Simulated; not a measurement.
# O2Se2La2Cu2, PBE +U: a self-consistent calculation at fixed positions

Program: an electronic-structure code (development build), plane waves with its own PAW datasets. The cell is a known structure type with other elements put in, then strained and with its atoms displaced. It was generated, and needn't be a real material.

## Input

Lengths are in Å, energies in eV and positions fractional. Keys for the starting density, mixing and convergence are left out.

```yaml
crystal:
  lattice:
    - [3.947038, -0.002703, -0.001224]
    - [-0.002703, 3.955262, -0.002326]
    - [-0.002609, -0.004957, 8.455653]
  atoms:
    - { symbol: O, position: [0.27621, 0.761508, 0.995957] }
    - { symbol: O, position: [0.74996, 0.264823, 0.004092] }
    - { symbol: Se, position: [0.232587, 0.235892, 0.655033] }
    - { symbol: Se, position: [0.774454, 0.772256, 0.339379] }
    - { symbol: La, position: [0.211337, 0.236486, 0.158275] }
    - { symbol: La, position: [0.744688, 0.781556, 0.841774] }
    - { symbol: Cu, position: [0.200885, 0.759447, 0.494496] }
    - { symbol: Cu, position: [0.767401, 0.258272, 0.499812] }
kpoints:
  mp_grid: { grid: [5, 5, 2], shift: [0.0, 0.5, 0.0] }
magnetization:
  spin_polarized: true
scf:
  occupations: { method: methfessel_paxton, width: 0.2414 }
hamiltonian:
  pseudopotentials: { kind: paw }
  xc: pbe
  hubbard:
    projectors: all-electron-ortho-atomic
    sites:
      - { species: Cu, l: d, u_eff: 1.67 }
      - { species: O, l: p, u_eff: 3.73 }
basis:
  ecutwfc: 420
```

## Result

- Free energy: -37829.4213 eV per cell, -4728.6777 eV per atom (its zero depends on the PAW datasets)
- Energy extrapolated to zero smearing: -37829.4213 eV per cell
- Valence electrons: 104
- k-points at the start of the run: 26
- Spin: collinear, with every site's spin moment under 0.01 μB

Electrons near each atom are the smooth valence density's integral over a sphere (radii in Å: O 0.95, Se 1.40, La 1.40, Cu 1.40). The spheres may overlap, only waves up to 11 Å⁻¹ are summed, and the values aren't ionic charges.

| Atom | Electrons |
|---|---|
| O 1 | 5.76 |
| O 2 | 5.75 |
| Se 3 | 15.40 |
| Se 4 | 15.50 |
| La 5 | 8.30 |
| La 6 | 8.29 |
| Cu 7 | 19.09 |
| Cu 8 | 18.98 |

Long-wave Fourier components of the smooth valence density, as its integral over the cell times exp(-iG·r), in electrons:

| h k l | d, Å | Re | Im |
|---|---|---|---|
| 0 0 1 | 8.456 | -31.0 | -0.95 |
| 0 0 2 | 4.228 | 28.0 | 0.81 |
| 0 1 0 | 3.955 | 4.58 | -0.17 |
| 1 0 0 | 3.947 | 10.4 | 0.82 |
| 0 1 -1 | 3.584 | -12.6 | 0.43 |
| 0 1 1 | 3.581 | 10.7 | 0.32 |
| 1 0 -1 | 3.577 | -19.6 | 1.75 |
| 1 0 1 | 3.576 | 2.73 | -2.00 |
| 0 1 -2 | 2.890 | 26.2 | -1.61 |
| 0 1 2 | 2.887 | -29.0 | 0.28 |
| 1 0 -2 | 2.886 | 28.4 | 0.27 |
| 1 0 2 | 2.884 | -21.0 | -0.28 |
| 0 0 3 | 2.818 | -5.98 | -0.43 |
| 1 -1 0 | 2.796 | -8.17 | -2.84 |

This state isn't known to be the ground state.
